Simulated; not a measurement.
# Ti4Gd4Si4, PBE: a self-consistent calculation at fixed positions

Program: an electronic-structure code (development build), plane waves with its own PAW datasets. The cell is strained, with displaced atoms. It was generated, and needn't be a real material.

## Input

Lengths are in Å, energies in eV and positions fractional. Keys for the starting density, mixing and convergence are left out.

```yaml
crystal:
  lattice:
    - [8.187191, -0.124539, 0.061921]
    - [-0.062269, 4.015456, 0.101009]
    - [0.058463, 0.190734, 7.702315]
  atoms:
    - { symbol: Ti, position: [0.438638, 0.19805, 0.042999] }
    - { symbol: Ti, position: [0.890747, 0.274425, 0.005463] }
    - { symbol: Ti, position: [0.116126, 0.812019, 0.979649] }
    - { symbol: Ti, position: [0.633088, 0.725909, 0.005343] }
    - { symbol: Gd, position: [0.128183, 0.152333, 0.637284] }
    - { symbol: Gd, position: [0.587372, 0.343987, 0.679363] }
    - { symbol: Gd, position: [0.377517, 0.786016, 0.362185] }
    - { symbol: Gd, position: [0.86325, 0.805477, 0.33563] }
    - { symbol: Si, position: [0.086901, 0.282426, 0.251957] }
    - { symbol: Si, position: [0.648026, 0.265404, 0.252916] }
    - { symbol: Si, position: [0.360892, 0.741528, 0.747936] }
    - { symbol: Si, position: [0.869372, 0.773652, 0.759513] }
kpoints:
  mp_grid: { grid: [3, 5, 3], shift: [0.5, 0.0, 0.0] }
magnetization:
  spin_polarized: false
scf:
  occupations: { method: fermi_dirac }
  lower_state_search: "off"
hamiltonian:
  pseudopotentials: { kind: paw }
  xc: pbe
basis:
  ecutwfc: 420
```

## Result

- Free energy: -49846.2471 eV per cell, -4153.8539 eV per atom (its zero depends on the PAW datasets)
- Energy extrapolated to zero smearing: -49844.6059 eV per cell
- Valence electrons: 136
- k-points at the start of the run: 23
- Spin: not polarised

Electrons near each atom are the smooth valence density's integral over a sphere (radii in Å: Ti 1.40, Gd 1.40, Si 1.40). The spheres may overlap, only waves up to 11 Å⁻¹ are summed, and the values aren't ionic charges.

| Atom | Electrons |
|---|---|
| Ti 1 | 11.00 |
| Ti 2 | 10.99 |
| Ti 3 | 10.83 |
| Ti 4 | 11.03 |
| Gd 5 | 15.99 |
| Gd 6 | 15.99 |
| Gd 7 | 15.90 |
| Gd 8 | 16.03 |
| Si 9 | 3.40 |
| Si 10 | 3.61 |
| Si 11 | 3.49 |
| Si 12 | 3.41 |

Long-wave Fourier components of the smooth valence density, as its integral over the cell times exp(-iG·r), in electrons:

| h k l | d, Å | Re | Im |
|---|---|---|---|
| 1 0 0 | 8.184 | -3.55 | 2.31 |
| 0 0 1 | 7.694 | 7.03 | -1.58 |
| 1 0 1 | 5.652 | 4.58 | 7.33 |
| 1 0 -1 | 5.561 | -3.94 | 9.46 |
| 2 0 0 | 4.092 | 12.2 | -1.19 |
| 0 1 0 | 4.010 | 10.7 | 3.24 |
| 0 0 2 | 3.847 | 7.14 | -1.87 |
| 1 -1 0 | 3.647 | 11.7 | -13.4 |
| 2 0 1 | 3.637 | 40.9 | -0.60 |
| 0 1 1 | 3.632 | 23.1 | -8.56 |
| 2 0 -1 | 3.588 | -28.3 | -7.72 |
| 1 1 0 | 3.557 | 10.6 | -10.3 |
| 1 0 2 | 3.504 | -0.49 | 1.17 |
| 0 1 -1 | 3.485 | -27.4 | 3.37 |

This state isn't known to be the ground state.
